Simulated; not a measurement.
# S6Yb2Ce2, r2SCAN: a self-consistent calculation at fixed positions

Program: an electronic-structure code (development build), plane waves with its own PAW datasets. The cell is a crystal's, with a point defect. It was generated, and needn't be a real material.

## Input

Lengths are in Å, energies in eV and positions fractional. Keys for the starting density, mixing and convergence are left out.

```yaml
crystal:
  lattice:
    - [3.806067, -0.027719, 0.001861]
    - [1.948039, -6.314585, 0.144776]
    - [-0.004571, 0.217668, -9.791644]
  atoms:
    - { symbol: S, position: [0.993576, 0.988124, 0.995391] }
    - { symbol: Yb, position: [0.999965, 0.99584, 0.496784] }
    - { symbol: Ce, position: [0.759481, 0.50593, 0.750211] }
    - { symbol: Ce, position: [0.24862, 0.495434, 0.252546] }
    - { symbol: S, position: [0.079815, 0.835609, 0.744995] }
    - { symbol: S, position: [0.90693, 0.181664, 0.250929] }
    - { symbol: S, position: [0.360551, 0.277751, 0.932791] }
    - { symbol: S, position: [0.623888, 0.709463, 0.432518] }
    - { symbol: Yb, position: [0.65121, 0.721549, 0.063853] }
    - { symbol: S, position: [0.360708, 0.291284, 0.562102] }
kpoints:
  mp_grid: { grid: [5, 3, 2], shift: [0.0, 0.5, 0.0] }
magnetization:
  spin_polarized: false
scf:
  occupations: { method: fermi_dirac }
  lower_state_search: standard
hamiltonian:
  pseudopotentials: { kind: paw }
  xc: r2scan
total_charge: -2
basis:
  ecutwfc: 500
```

## Result

- Free energy: -46218.9816 eV per cell, -4621.8982 eV per atom (its zero depends on the PAW datasets)
- Energy extrapolated to zero smearing: -46218.7321 eV per cell
- Valence electrons: 110
- k-points at the start of the run: 16
- Spin: not polarised

Electrons near each atom are the smooth valence density's integral over a sphere (radii in Å: S 1.32, Yb 1.40, Ce 1.40). The spheres may overlap, only waves up to 11 Å⁻¹ are summed, and the values aren't ionic charges.

| Atom | Electrons |
|---|---|
| S 1 | 5.41 |
| Yb 2 | 22.24 |
| Ce 3 | 9.38 |
| Ce 4 | 9.53 |
| S 5 | 5.45 |
| S 6 | 5.45 |
| S 7 | 5.30 |
| S 8 | 5.50 |
| Yb 9 | 22.30 |
| S 10 | 5.48 |

Long-wave Fourier components of the smooth valence density, as its integral over the cell times exp(-iG·r), in electrons:

| h k l | d, Å | Re | Im |
|---|---|---|---|
| 0 0 1 | 9.784 | -1.77 | -7.14 |
| 0 1 0 | 6.295 | 5.32 | 17.0 |
| 0 1 -1 | 5.406 | -22.6 | 13.0 |
| 0 1 1 | 5.189 | -13.4 | 15.6 |
| 0 0 2 | 4.892 | 23.0 | -9.92 |
| 0 1 -2 | 3.950 | 17.3 | 8.64 |
| 0 1 2 | 3.781 | 38.4 | 13.5 |
| 1 1 0 | 3.658 | 8.13 | -9.65 |
| 1 0 0 | 3.629 | 10.5 | 12.2 |
| 1 1 -1 | 3.441 | -24.0 | -12.8 |
| 1 0 1 | 3.416 | -20.8 | 14.8 |
| 1 1 1 | 3.411 | -25.2 | -6.20 |
| 1 0 -1 | 3.388 | -22.8 | 7.97 |
| 0 0 3 | 3.261 | -8.52 | -14.1 |

This state isn't known to be the ground state.
